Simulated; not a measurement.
# Fe2Rb2S4, r2SCAN: a self-consistent calculation at fixed positions

Program: an electronic-structure code (development build), plane waves with its own PAW datasets. The cell matches entry 1008339 of the Crystallography Open Database, at 0.984 times its volume per atom.

## Input

Lengths are in Å, energies in eV and positions fractional. Keys for the starting density, mixing and convergence are left out.

```yaml
crystal:
  lattice:
    - [3.59202175, 5.83088121, 0.0]
    - [3.59202175, -5.83088121, 0.0]
    - [2.02313924, 0.0, -5.00745635]
  atoms:
    - { symbol: Fe, position: [0.9976, 0.0024, 0.75] }
    - { symbol: Fe, position: [0.0024, 0.9976, 0.25] }
    - { symbol: Rb, position: [0.3553, 0.6447, 0.75] }
    - { symbol: Rb, position: [0.6447, 0.3553, 0.25] }
    - { symbol: S, position: [0.2966, 0.0844, 0.9019] }
    - { symbol: S, position: [0.9156, 0.7034, 0.5981] }
    - { symbol: S, position: [0.7034, 0.9156, 0.0981] }
    - { symbol: S, position: [0.0844, 0.2966, 0.4019] }
kpoints:
  mp_grid: { grid: [3, 3, 4], shift: [0.0, 0.0, 0.0] }
magnetization:
  spin_polarized: true
scf:
  occupations: { method: fermi_dirac }
hamiltonian:
  pseudopotentials: { kind: paw }
  xc: r2scan
basis:
  ecutwfc: 500
```

## Result

- Free energy: -19159.5175 eV per cell, -2394.9397 eV per atom (its zero depends on the PAW datasets)
- Energy extrapolated to zero smearing: -19159.5169 eV per cell
- Valence electrons: 74
- k-points at the start of the run: 19 (the crystal's symmetry wasn't imposed)
- Spin: collinear
- Total spin moment of the cell: about 0.0 μB

Electrons near each atom are the smooth valence density's integral over a sphere (radii in Å: Fe 1.40, Rb 1.40, S 1.32). The spheres may overlap, only waves up to 11 Å⁻¹ are summed, and the values aren't ionic charges. The spin moments are the program's own, from other spheres that don't overlap.

| Atom | Electrons | Spin moment, μB |
|---|---|---|
| Fe 1 | 15.87 | -3.23 |
| Fe 2 | 15.87 | 3.23 |
| Rb 3 | 7.46 | 0.00 |
| Rb 4 | 7.46 | 0.00 |
| S 5 | 5.43 | 0.00 |
| S 6 | 5.43 | 0.00 |
| S 7 | 5.43 | 0.00 |
| S 8 | 5.43 | 0.00 |

Long-wave Fourier components of the smooth valence density, as its integral over the cell times exp(-iG·r), in electrons:

| h k l | d, Å | Re | Im |
|---|---|---|---|
| 1 -1 0 | 5.831 | 29.8 | 0.00 |
| 0 1 0 | 5.784 | 25.6 | 0.00 |
| 1 0 0 | 5.784 | 25.6 | 0.00 |
| 0 1 1 | 4.598 | -3.39 | 0.00 |
| 1 0 1 | 4.598 | 3.39 | 0.00 |
| 1 -1 -1 | 3.799 | 2.87 | 0.00 |
| 1 -1 1 | 3.799 | -2.87 | 0.00 |
| 1 -2 0 | 3.357 | 30.6 | 0.00 |
| 2 -1 0 | 3.357 | 30.6 | 0.00 |
| 1 1 0 | 3.330 | 24.2 | 0.00 |
| 1 0 -1 | 3.293 | -14.4 | 0.00 |
| 0 1 -1 | 3.293 | 14.4 | 0.00 |
| 1 -2 -1 | 3.070 | 3.04 | 0.00 |
| 2 -1 1 | 3.070 | -3.04 | 0.00 |

This state isn't known to be the ground state.
